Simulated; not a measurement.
# Er2B2Al, PBE +U: a self-consistent calculation at fixed positions

Program: an electronic-structure code (development build), plane waves with its own PAW datasets. The cell is a known structure type with other elements put in, at an estimated volume. It was generated, and needn't be a real material.

## Input

Lengths are in Å, energies in eV and positions fractional. Keys for the starting density, mixing and convergence are left out.

```yaml
crystal:
  lattice:
    - [0.0, 0.0, 3.76606046]
    - [3.99576733, -2.71158263, 1.88303023]
    - [3.99576733, 2.71158263, -1.88303023]
  atoms:
    - { symbol: Er, position: [0.5, 0.71287, 0.71287], spin: 3.0 }
    - { symbol: Er, position: [0.5, 0.28713, 0.28713], spin: 3.0 }
    - { symbol: B, position: [0.7899, 0.7101, 0.2899], spin: 0.0 }
    - { symbol: B, position: [0.2101, 0.2899, 0.7101], spin: 0.0 }
    - { symbol: Al, position: [0.0, 0.0, 0.0], spin: 0.0 }
kpoints:
  mp_grid: { grid: [6, 4, 4], shift: [0.0, 0.0, 0.0] }
magnetization:
  spin_polarized: true
scf:
  occupations: { method: fermi_dirac, width: 0.0208 }
hamiltonian:
  pseudopotentials: { kind: paw }
  xc: pbe
  hubbard:
    projectors: all-electron-ortho-atomic
    sites: [{ species: Er, l: f, u_eff: 3.37 }]
basis:
  ecutwfc: 420
```

## Result

- Free energy: -25023.1201 eV per cell, -5004.6240 eV per atom (its zero depends on the PAW datasets)
- Energy extrapolated to zero smearing: -25023.1177 eV per cell
- Valence electrons: 53
- k-points at the start of the run: 52 (the crystal's symmetry wasn't imposed)
- Spin: collinear
- Total spin moment of the cell: about 6.2 μB

Electrons near each atom are the smooth valence density's integral over a sphere (radii in Å: Er 1.40, B 1.15, Al 1.40). The spheres may overlap, only waves up to 11 Å⁻¹ are summed, and the values aren't ionic charges. The spin moments are the program's own, from other spheres that don't overlap.

| Atom | Electrons | Spin moment, μB |
|---|---|---|
| Er 1 | 19.94 | 2.98 |
| Er 2 | 19.94 | 2.98 |
| B 3 | 2.55 | 0.00 |
| B 4 | 2.55 | 0.01 |
| Al 5 | 2.26 | 0.00 |

Long-wave Fourier components of the smooth valence density, as its integral over the cell times exp(-iG·r), in electrons:

| h k l | d, Å | Re | Im |
|---|---|---|---|
| 0 0 1 | 4.487 | -7.75 | 0.00 |
| 0 1 0 | 4.487 | -7.75 | 0.00 |
| 0 1 1 | 3.996 | -25.0 | 0.00 |
| 1 0 -1 | 3.407 | 4.63 | 0.00 |
| 1 1 0 | 3.407 | 4.62 | 0.00 |
| 1 0 0 | 3.093 | -28.0 | -0.01 |
| 1 1 -1 | 3.093 | -28.0 | 0.00 |
| 0 1 -1 | 2.712 | 24.9 | 0.00 |
| 1 1 1 | 2.446 | 22.5 | 0.00 |
| 1 -1 -1 | 2.446 | 22.5 | 0.01 |
| 1 0 -2 | 2.446 | 22.5 | 0.00 |
| 1 2 0 | 2.446 | 22.5 | 0.00 |
| 0 1 2 | 2.391 | 15.3 | -0.01 |
| 0 2 1 | 2.391 | 15.3 | 0.01 |

This state isn't known to be the ground state. An open f shell has many self-consistent states, and a run often ends in a higher one.
